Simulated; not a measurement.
# FBAl2Ru2, a composed functional: a self-consistent calculation at fixed positions

Program: an electronic-structure code (development build), plane waves with its own PAW datasets. The cell is a known structure type with other elements put in, at an estimated volume. It was generated, and needn't be a real material.

## Input

Lengths are in Å, energies in eV and positions fractional. Keys for the starting density, mixing and convergence are left out.

```yaml
crystal:
  lattice:
    - [3.847497, 0.0, 0.0]
    - [0.0, 3.847497, 0.0]
    - [0.0, 0.0, 5.173218]
  atoms:
    - { symbol: F, position: [0.0, 0.0, 0.5] }
    - { symbol: B, position: [0.0, 0.0, 0.0] }
    - { symbol: Al, position: [0.5, 0.5, 0.2537] }
    - { symbol: Al, position: [0.5, 0.5, 0.7463] }
    - { symbol: Ru, position: [0.0, 0.5, 0.0] }
    - { symbol: Ru, position: [0.5, 0.0, 0.0] }
kpoints:
  mp_grid: { grid: [5, 5, 4], shift: [0.0, 0.0, 0.5] }
magnetization:
  spin_polarized: false
scf:
  occupations: { method: fermi_dirac }
  lower_state_search: "off"
hamiltonian:
  pseudopotentials: { kind: paw }
  xc: { exchange: r2scan, correlation: pbesol }
basis:
  ecutwfc: 500
```

## Result

- Free energy: -13845.3895 eV per cell, -2307.5649 eV per atom (its zero depends on the PAW datasets)
- Energy extrapolated to zero smearing: -13845.3277 eV per cell
- Valence electrons: 48
- k-points at the start of the run: 12
- Spin: not polarised

Electrons near each atom are the smooth valence density's integral over a sphere (radii in Å: F 0.96, B 1.15, Al 1.40, Ru 1.40). The spheres may overlap, only waves up to 11 Å⁻¹ are summed, and the values aren't ionic charges.

| Atom | Electrons |
|---|---|
| F 1 | 6.67 |
| B 2 | 3.85 |
| Al 3 | 2.83 |
| Al 4 | 2.83 |
| Ru 5 | 16.24 |
| Ru 6 | 16.24 |

Long-wave Fourier components of the smooth valence density, as its integral over the cell times exp(-iG·r), in electrons:

| h k l | d, Å | Re | Im |
|---|---|---|---|
| 0 0 1 | 5.173 | 22.5 | 0.00 |
| 0 1 0 | 3.848 | 5.90 | 0.00 |
| 1 0 0 | 3.848 | 5.90 | 0.00 |
| 0 1 1 | 3.087 | -4.36 | 0.00 |
| 0 1 -1 | 3.087 | -4.36 | 0.00 |
| 1 0 1 | 3.087 | -4.36 | 0.00 |
| 1 0 -1 | 3.087 | -4.36 | 0.00 |
| 1 1 0 | 2.721 | -10.6 | 0.00 |
| 1 -1 0 | 2.721 | -10.6 | 0.00 |
| 0 0 2 | 2.587 | 22.6 | 0.00 |
| 1 1 1 | 2.408 | -19.1 | 0.00 |
| 1 1 -1 | 2.408 | -19.1 | 0.00 |
| 1 -1 1 | 2.408 | -19.1 | 0.00 |
| 1 -1 -1 | 2.408 | -19.1 | 0.00 |

This state isn't known to be the ground state.
